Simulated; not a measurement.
# Pb2Bi2Cl2O4, a composed functional: a self-consistent calculation at fixed positions

Program: an electronic-structure code (development build), plane waves with its own PAW datasets. The cell is a slab in vacuum. It was generated, and needn't be a real material.

## Input

Lengths are in Å, energies in eV and positions fractional. Keys for the starting density, mixing and convergence are left out.

```yaml
crystal:
  lattice:
    - [6.857711, 0.0, 0.0]
    - [2.367817, 5.186658, 0.0]
    - [0.0, 0.0, 15.478261]
  atoms:
    - { symbol: Pb, position: [0.776518, 0.614232, 0.049367] }
    - { symbol: Pb, position: [0.204013, 0.391328, 0.222482] }
    - { symbol: Bi, position: [0.180127, 0.931181, 0.044035] }
    - { symbol: Bi, position: [0.813564, 0.111224, 0.22648] }
    - { symbol: Cl, position: [0.491698, 0.268319, 0.038944] }
    - { symbol: Cl, position: [0.495223, 0.731002, 0.226322] }
    - { symbol: O, position: [0.007899, 0.751456, 0.131855] }
    - { symbol: O, position: [0.99615, 0.252854, 0.311661] }
    - { symbol: O, position: [0.98975, 0.265052, 0.131062] }
    - { symbol: O, position: [0.968923, 0.774388, 0.309928] }
kpoints:
  mp_grid: { grid: [3, 4, 1], shift: [0.5, 0.5, 0.0] }
magnetization:
  spin_polarized: false
scf:
  occupations: { method: fermi_dirac }
  lower_state_search: "off"
hamiltonian:
  pseudopotentials: { kind: paw }
  xc: { exchange: { rpbe: 0.31, b88: 0.69 }, correlation: pbe }
basis:
  ecutwfc: 420
```

## Result

- Free energy: -53185.2555 eV per cell, -5318.5256 eV per atom (its zero depends on the PAW datasets)
- Energy extrapolated to zero smearing: -53185.1550 eV per cell
- Valence electrons: 96
- k-points at the start of the run: 6
- Spin: not polarised

Electrons near each atom are the smooth valence density's integral over a sphere (radii in Å: Pb 1.40, Bi 1.40, Cl 1.28, O 0.95). The spheres may overlap, only waves up to 11 Å⁻¹ are summed, and the values aren't ionic charges.

| Atom | Electrons |
|---|---|
| Pb 1 | 11.82 |
| Pb 2 | 11.88 |
| Bi 3 | 12.62 |
| Bi 4 | 12.72 |
| Cl 5 | 6.15 |
| Cl 6 | 6.11 |
| O 7 | 5.57 |
| O 8 | 5.44 |
| O 9 | 5.64 |
| O 10 | 5.41 |

Long-wave Fourier components of the smooth valence density, as the integral over the cell of the density times exp(-iG·r), in electrons:

| h k l | d, Å | Re | Im |
|---|---|---|---|
| 0 0 1 | 15.478 | 42.3 | -64.2 |
| 0 0 2 | 7.739 | -12.7 | -30.5 |
| 1 0 0 | 6.238 | 25.8 | 1.32 |
| 1 0 1 | 5.786 | 6.22 | -22.0 |
| 1 0 -1 | 5.786 | 2.96 | 20.3 |
| 0 1 0 | 5.187 | 1.72 | -2.37 |
| 1 1 0 | 5.185 | 2.95 | -2.80 |
| 0 0 3 | 5.159 | 7.03 | 1.50 |
| 0 1 1 | 4.918 | -5.33 | 4.05 |
| 0 1 -1 | 4.918 | 7.00 | 4.69 |
| 1 1 1 | 4.916 | 4.04 | -8.79 |
| 1 1 -1 | 4.916 | -1.71 | -4.89 |
| 1 0 2 | 4.857 | -10.5 | -6.24 |
| 1 0 -2 | 4.857 | -9.08 | 3.33 |

This state isn't known to be the ground state.
